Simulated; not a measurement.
# Se6S2Ag2Bi4, a composed functional: a self-consistent calculation at fixed positions

Program: an electronic-structure code (development build), plane waves with its own PAW datasets. The cell is a known structure type with other elements put in, then strained and with its atoms displaced. It was generated, and needn't be a real material.

## Input

Lengths are in Å, energies in eV and positions fractional. Keys for the starting density, mixing and convergence are left out.

```yaml
crystal:
  lattice:
    - [7.859615, -0.056422, -0.074732]
    - [-0.029059, 4.043818, 0.005528]
    - [-2.788, 0.033821, 10.502822]
  atoms:
    - { symbol: Se, position: [0.022788, 0.271029, 0.146797] }
    - { symbol: Se, position: [0.951442, 0.721392, 0.844625] }
    - { symbol: Se, position: [0.223095, 0.234602, 0.666436] }
    - { symbol: Se, position: [0.797632, 0.742108, 0.326426] }
    - { symbol: S, position: [0.569829, 0.279435, 0.900164] }
    - { symbol: S, position: [0.420911, 0.769797, 0.106292] }
    - { symbol: Ag, position: [0.06059, 0.177375, 0.413159] }
    - { symbol: Ag, position: [0.950456, 0.711835, 0.587695] }
    - { symbol: Se, position: [0.696122, 0.264865, 0.596022] }
    - { symbol: Se, position: [0.31674, 0.731992, 0.411313] }
    - { symbol: Bi, position: [0.544041, 0.222743, 0.341397] }
    - { symbol: Bi, position: [0.498205, 0.771281, 0.663266] }
    - { symbol: Bi, position: [0.193657, 0.272981, 0.933394] }
    - { symbol: Bi, position: [0.833111, 0.725425, 0.067747] }
kpoints:
  mp_grid: { grid: [3, 5, 2], shift: [0.0, 0.0, 0.5] }
magnetization:
  spin_polarized: false
scf:
  occupations: { method: fermi_dirac }
  lower_state_search: "off"
hamiltonian:
  pseudopotentials: { kind: paw }
  xc: { exchange: r2scan, correlation: pbe }
total_charge: 2
basis:
  ecutwfc: 500
```

## Result

- Free energy: -99542.6363 eV per cell, -7110.1883 eV per atom (its zero depends on the PAW datasets)
- Energy extrapolated to zero smearing: -99542.4544 eV per cell
- Valence electrons: 204
- k-points at the start of the run: 15
- Spin: not polarised

Electrons near each atom are the smooth valence density's integral over a sphere (radii in Å: Se 1.40, S 1.32, Ag 1.40, Bi 1.40). The spheres may overlap, only waves up to 11 Å⁻¹ are summed, and the values aren't ionic charges.

| Atom | Electrons |
|---|---|
| Se 1 | 15.21 |
| Se 2 | 15.03 |
| Se 3 | 14.92 |
| Se 4 | 15.00 |
| S 5 | 5.00 |
| S 6 | 5.00 |
| Ag 7 | 17.91 |
| Ag 8 | 17.88 |
| Se 9 | 15.07 |
| Se 10 | 14.98 |
| Bi 11 | 12.54 |
| Bi 12 | 12.58 |
| Bi 13 | 12.53 |
| Bi 14 | 12.73 |

Long-wave Fourier components of the smooth valence density, as its integral over the cell times exp(-iG·r), in electrons:

| h k l | d, Å | Re | Im |
|---|---|---|---|
| 0 0 1 | 10.476 | -34.2 | 0.78 |
| 1 0 0 | 7.577 | 33.8 | 3.41 |
| 1 0 -1 | 7.100 | 2.28 | 2.47 |
| 1 0 1 | 5.486 | 17.3 | -1.98 |
| 0 0 2 | 5.238 | 10.1 | -1.64 |
| 1 0 -2 | 4.970 | -1.66 | -2.95 |
| 0 1 0 | 4.043 | -3.08 | 1.10 |
| 2 0 -1 | 3.910 | -3.74 | 7.28 |
| 1 0 2 | 3.856 | 21.6 | -6.19 |
| 2 0 0 | 3.788 | 14.4 | 3.88 |
| 0 1 1 | 3.776 | -10.2 | -6.04 |
| 0 1 -1 | 3.769 | -4.30 | 3.69 |
| 1 -1 0 | 3.587 | 22.3 | -7.73 |
| 1 0 -3 | 3.550 | -8.70 | 2.39 |

This state isn't known to be the ground state.
